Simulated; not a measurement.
# Se4Ge4, ωPBEh: a self-consistent calculation at fixed positions

Program: an electronic-structure code (development build), plane waves with its own PAW datasets. The cell is strained, with displaced atoms. It was generated, and needn't be a real material.

## Input

Lengths are in Å, energies in eV and positions fractional. Keys for the starting density, mixing and convergence are left out.

```yaml
crystal:
  lattice:
    - [11.195824, 0.449829, -0.123551]
    - [0.159265, 3.935251, -0.05211]
    - [-0.05013, -0.059717, 4.414324]
  atoms:
    - { symbol: Se, position: [0.139671, 0.707287, 0.468444] }
    - { symbol: Se, position: [0.382648, 0.296783, 0.957125] }
    - { symbol: Se, position: [0.665377, 0.727217, 0.962033] }
    - { symbol: Se, position: [0.862123, 0.279186, 0.465855] }
    - { symbol: Ge, position: [0.357095, 0.72523, 0.590737] }
    - { symbol: Ge, position: [0.11127, 0.290666, 0.074368] }
    - { symbol: Ge, position: [0.847992, 0.665892, 0.940588] }
    - { symbol: Ge, position: [0.586456, 0.267502, 0.355385] }
kpoints:
  mp_grid: { grid: [1, 3, 3], shift: [0, 0, 0] }
magnetization:
  spin_polarized: false
scf:
  occupations: { method: cold, width: 0.0263 }
hamiltonian:
  pseudopotentials: { kind: paw }
  xc: wpbeh
basis:
  ecutwfc: 420
```

## Result

The hybrid ran on the mesh above. Its free energy and density were then corrected to a 2×5×4 mesh, by adding the change that a PBE run showed between the two meshes.

- Free energy: -39062.8749 eV per cell, -4882.8594 eV per atom (its zero depends on the PAW datasets)
- Valence electrons: 120
- k-points at the start of the run: 5
- Spin: not polarised

Electrons near each atom are the smooth valence density's integral over a sphere (radii in Å: Se 1.40, Ge 1.40). The spheres may overlap, only waves up to 11 Å⁻¹ are summed, and the values aren't ionic charges.

| Atom | Electrons |
|---|---|
| Se 1 | 15.04 |
| Se 2 | 15.02 |
| Se 3 | 15.31 |
| Se 4 | 14.94 |
| Ge 5 | 12.73 |
| Ge 6 | 12.45 |
| Ge 7 | 13.10 |
| Ge 8 | 12.34 |

Long-wave Fourier components of the smooth valence density, as its integral over the cell times exp(-iG·r), in electrons:

| h k l | d, Å | Re | Im |
|---|---|---|---|
| 1 0 0 | 11.167 | -1.18 | 1.63 |
| 2 0 0 | 5.583 | -9.33 | 2.57 |
| 0 0 1 | 4.412 | 3.81 | -2.51 |
| 1 0 -1 | 4.133 | -8.88 | 13.6 |
| 1 0 1 | 4.075 | -3.89 | 3.23 |
| 0 1 0 | 3.925 | -22.2 | -0.86 |
| 1 1 0 | 3.799 | -3.68 | 1.95 |
| 3 0 0 | 3.722 | -6.96 | -9.43 |
| 1 -1 0 | 3.613 | -2.54 | -2.48 |
| 2 0 -1 | 3.497 | 18.1 | 5.57 |
| 2 0 1 | 3.427 | -24.1 | -8.72 |
| 2 1 0 | 3.339 | 9.27 | -22.1 |
| 2 -1 0 | 3.096 | -3.80 | 13.9 |
| 0 1 -1 | 2.970 | 15.0 | -1.21 |

This state isn't known to be the ground state.
